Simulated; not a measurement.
# CoRbO6Na7, r2SCAN: a self-consistent calculation at fixed positions

Program: an electronic-structure code (development build), plane waves with its own PAW datasets. The cell is a crystal's, with a point defect. It was generated, and needn't be a real material.

## Input

Lengths are in Å, energies in eV and positions fractional. Keys for the starting density, mixing and convergence are left out.

```yaml
crystal:
  lattice:
    - [-0.001267, 4.365262, 0.040518]
    - [5.459525, -2.184202, -0.02891]
    - [0.212936, -0.099298, -10.569425]
  atoms:
    - { symbol: Co, position: [0.596043, 0.130436, 0.757678] }
    - { symbol: Rb, position: [0.982489, 0.005562, 0.99872] }
    - { symbol: O, position: [0.670471, 0.31764, 0.600651] }
    - { symbol: O, position: [0.292506, 0.634396, 0.371338] }
    - { symbol: O, position: [0.31095, 0.632423, 0.107984] }
    - { symbol: O, position: [0.674522, 0.359627, 0.9087] }
    - { symbol: Na, position: [0.331784, 0.576784, 0.911001] }
    - { symbol: Na, position: [0.724782, 0.450575, 0.104906] }
    - { symbol: Na, position: [0.466746, 0.974335, 0.506815] }
    - { symbol: Na, position: [0.849503, 0.711991, 0.727565] }
    - { symbol: Na, position: [0.087754, 0.311843, 0.269762] }
    - { symbol: O, position: [0.417013, 0.805531, 0.737866] }
    - { symbol: O, position: [0.616378, 0.14487, 0.272563] }
    - { symbol: Na, position: [0.247332, 0.474399, 0.586553] }
    - { symbol: Na, position: [0.789677, 0.522377, 0.401948] }
kpoints:
  mp_grid: { grid: [5, 4, 2], shift: [0.5, 0.0, 0.0] }
magnetization:
  spin_polarized: false
scf:
  occupations: { method: methfessel_paxton, width: 0.2335 }
  lower_state_search: "off"
hamiltonian:
  pseudopotentials: { kind: paw }
  xc: r2scan
total_charge: -1
basis:
  ecutwfc: 500
```

## Result

- Free energy: -22234.6059 eV per cell, -1482.3071 eV per atom (its zero depends on the PAW datasets)
- Energy extrapolated to zero smearing: -22234.5924 eV per cell
- Valence electrons: 126
- k-points at the start of the run: 22
- Spin: not polarised

Electrons near each atom are the smooth valence density's integral over a sphere (radii in Å: Co 1.39, Rb 1.40, O 0.95, Na 1.40). The spheres may overlap, only waves up to 11 Å⁻¹ are summed, and the values aren't ionic charges.

| Atom | Electrons |
|---|---|
| Co 1 | 17.02 |
| Rb 2 | 7.50 |
| O 3 | 5.64 |
| O 4 | 5.54 |
| O 5 | 5.51 |
| O 6 | 5.58 |
| Na 7 | 8.61 |
| Na 8 | 8.53 |
| Na 9 | 8.44 |
| Na 10 | 8.47 |
| Na 11 | 8.87 |
| O 12 | 5.71 |
| O 13 | 5.51 |
| Na 14 | 8.43 |
| Na 15 | 8.57 |

Long-wave Fourier components of the smooth valence density, as its integral over the cell times exp(-iG·r), in electrons:

| h k l | d, Å | Re | Im |
|---|---|---|---|
| 0 0 1 | 10.568 | -2.69 | 14.1 |
| 0 1 0 | 5.458 | -18.5 | -8.98 |
| 0 0 2 | 5.284 | -10.3 | 1.25 |
| 0 1 1 | 4.893 | -5.44 | 13.5 |
| 0 1 -1 | 4.807 | 3.16 | -12.9 |
| 1 -1 0 | 4.053 | -30.3 | 1.93 |
| 1 0 0 | 4.052 | -22.7 | 9.95 |
| 0 1 2 | 3.838 | -12.1 | 8.58 |
| 1 -1 -1 | 3.817 | 5.93 | 7.62 |
| 1 0 -1 | 3.796 | 13.1 | 19.3 |
| 1 0 1 | 3.772 | -2.26 | -14.2 |
| 0 1 -2 | 3.756 | -8.99 | 7.94 |
| 1 -1 1 | 3.752 | 18.5 | -5.74 |
| 0 0 3 | 3.523 | 6.10 | -9.93 |

This state isn't known to be the ground state.
